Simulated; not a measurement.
# Mg2Na2F4O4, a composed functional: a self-consistent calculation at fixed positions

Program: an electronic-structure code (development build), plane waves with its own PAW datasets. The cell is a known structure type with other elements put in, at an estimated volume. It was generated, and needn't be a real material.

## Input

Lengths are in Å, energies in eV and positions fractional. Keys for the starting density, mixing and convergence are left out.

```yaml
crystal:
  lattice:
    - [6.401775, 0.0, 0.0]
    - [0.0, 3.643655, 0.0]
    - [-2.51768, 0.0, 6.780706]
  atoms:
    - { symbol: Mg, position: [0.36125, 0.25, 0.28387] }
    - { symbol: Mg, position: [0.63875, 0.75, 0.71613] }
    - { symbol: Na, position: [0.135, 0.25, 0.70839] }
    - { symbol: Na, position: [0.865, 0.75, 0.29161] }
    - { symbol: F, position: [0.1213, 0.25, 0.3815] }
    - { symbol: F, position: [0.8787, 0.75, 0.6185] }
    - { symbol: F, position: [0.6398, 0.25, 0.2589] }
    - { symbol: F, position: [0.3602, 0.75, 0.7411] }
    - { symbol: O, position: [0.5938, 0.25, 0.643] }
    - { symbol: O, position: [0.4062, 0.75, 0.357] }
    - { symbol: O, position: [0.2142, 0.25, 0.0565] }
    - { symbol: O, position: [0.7858, 0.75, 0.9435] }
kpoints:
  mp_grid: { grid: [3, 5, 3], shift: [0.5, 0.0, 0.5] }
magnetization:
  spin_polarized: false
scf:
  occupations: { method: gaussian, width: 0.2096 }
  lower_state_search: "off"
hamiltonian:
  pseudopotentials: { kind: paw }
  xc:
    exchange: { pbe: { weight: 1.0, kappa: 1.043, mu: 0.2419 } }
    correlation: { pbe: { weight: 1.0, beta: 0.0579 } }
basis:
  ecutwfc: 420
```

## Result

- Free energy: -12361.9968 eV per cell, -1030.1664 eV per atom (its zero depends on the PAW datasets)
- Energy extrapolated to zero smearing: -12361.7544 eV per cell
- Valence electrons: 90
- k-points at the start of the run: 15
- Spin: not polarised

Electrons near each atom are the smooth valence density's integral over a sphere (radii in Å: Mg 1.40, Na 1.40, F 0.96, O 0.95). The spheres may overlap, only waves up to 11 Å⁻¹ are summed, and the values aren't ionic charges.

| Atom | Electrons |
|---|---|
| Mg 1 | 11.71 |
| Mg 2 | 11.71 |
| Na 3 | 8.36 |
| Na 4 | 8.36 |
| F 5 | 6.68 |
| F 6 | 6.68 |
| F 7 | 6.66 |
| F 8 | 6.66 |
| O 9 | 5.42 |
| O 10 | 5.42 |
| O 11 | 5.42 |
| O 12 | 5.42 |

Long-wave Fourier components of the smooth valence density, as its integral over the cell times exp(-iG·r), in electrons:

| h k l | d, Å | Re | Im |
|---|---|---|---|
| 0 0 1 | 6.781 | -15.1 | 0.00 |
| 1 0 0 | 6.001 | -6.30 | 0.00 |
| 1 0 -1 | 5.555 | 7.09 | 0.00 |
| 1 0 1 | 3.874 | -4.41 | 0.00 |
| 1 0 -2 | 3.523 | 6.67 | 0.00 |
| 0 0 2 | 3.390 | -31.3 | 0.00 |
| 0 1 1 | 3.210 | -16.3 | 0.00 |
| 0 1 -1 | 3.210 | 16.3 | 0.00 |
| 2 0 -1 | 3.185 | -22.8 | 0.00 |
| 1 1 0 | 3.115 | -24.2 | 0.00 |
| 1 -1 0 | 3.115 | 24.2 | 0.00 |
| 1 1 -1 | 3.047 | -13.9 | 0.00 |
| 1 -1 -1 | 3.047 | 13.9 | 0.00 |
| 2 0 0 | 3.001 | -10.3 | 0.00 |

This state isn't known to be the ground state.
